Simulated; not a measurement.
# Ba2FeMoO6, PBE +U: a self-consistent calculation at fixed positions

Program: an electronic-structure code (development build), plane waves with its own PAW datasets. The cell is strained, with displaced atoms. It was generated, and needn't be a real material.

## Input

Lengths are in Å, energies in eV and positions fractional. Keys for the starting density, mixing and convergence are left out.

```yaml
crystal:
  lattice:
    - [-0.053026, 4.263864, 4.273097]
    - [3.988878, 0.134075, 4.085996]
    - [4.024407, 4.112292, 0.098546]
  atoms:
    - { symbol: Ba, position: [0.242349, 0.262061, 0.244321] }
    - { symbol: Ba, position: [0.752125, 0.751323, 0.743791] }
    - { symbol: Fe, position: [0.514688, 0.498845, 0.490967], spin: 4.0 }
    - { symbol: Mo, position: [0.994015, 0.005446, 0.009794], spin: 2.0 }
    - { symbol: O, position: [0.762132, 0.244003, 0.241155] }
    - { symbol: O, position: [0.246344, 0.757309, 0.242636] }
    - { symbol: O, position: [0.234131, 0.759889, 0.761874] }
    - { symbol: O, position: [0.75191, 0.243065, 0.765255] }
    - { symbol: O, position: [0.251503, 0.240592, 0.752431] }
    - { symbol: O, position: [0.763715, 0.757419, 0.234477] }
kpoints:
  mp_grid: { grid: [4, 4, 4], shift: [0.0, 0.0, 0.5] }
magnetization:
  spin_polarized: true
scf:
  occupations: { method: fermi_dirac }
hamiltonian:
  pseudopotentials: { kind: paw }
  xc: pbe
  hubbard:
    projectors: atomic
    sites:
      - { species: Fe, l: d, u_eff: 4.67 }
      - { species: Mo, l: d, u_eff: 0.98 }
    double_counting: amf
basis:
  ecutwfc: 420
```

## Result

- Free energy: -24749.9881 eV per cell, -2474.9988 eV per atom (its zero depends on the PAW datasets)
- Energy extrapolated to zero smearing: -24749.9879 eV per cell
- Valence electrons: 86
- k-points at the start of the run: 32
- Spin: collinear, with every site's spin moment under 0.01 μB

Electrons near each atom are the smooth valence density's integral over a sphere (radii in Å: Ba 1.40, Fe 1.40, Mo 1.40, O 0.95). The spheres may overlap, only waves up to 11 Å⁻¹ are summed, and the values aren't ionic charges.

| Atom | Electrons |
|---|---|
| Ba 1 | 7.40 |
| Ba 2 | 7.39 |
| Fe 3 | 15.49 |
| Mo 4 | 13.26 |
| O 5 | 5.73 |
| O 6 | 5.66 |
| O 7 | 5.67 |
| O 8 | 5.67 |
| O 9 | 5.65 |
| O 10 | 5.68 |

Long-wave Fourier components of the smooth valence density, as its integral over the cell times exp(-iG·r), in electrons:

| h k l | d, Å | Re | Im |
|---|---|---|---|
| 1 0 0 | 4.875 | -1.05 | 1.59 |
| 1 1 1 | 4.791 | -1.90 | -0.20 |
| 0 0 1 | 4.645 | -1.09 | -1.33 |
| 0 1 0 | 4.591 | -1.98 | -0.41 |
| 1 1 0 | 4.122 | 22.2 | -0.33 |
| 1 0 1 | 4.114 | 22.3 | -1.13 |
| 0 1 1 | 4.032 | 22.2 | 0.41 |
| 2 1 1 | 3.018 | 16.7 | -0.72 |
| 1 0 -1 | 2.914 | 16.0 | -0.20 |
| 1 -1 0 | 2.884 | 15.8 | -0.95 |
| 1 1 2 | 2.875 | 15.8 | 0.70 |
| 1 2 1 | 2.852 | 15.6 | -1.11 |
| 0 1 -1 | 2.816 | 15.3 | -0.75 |
| 2 1 0 | 2.545 | -4.14 | 2.20 |

This state isn't known to be the ground state.
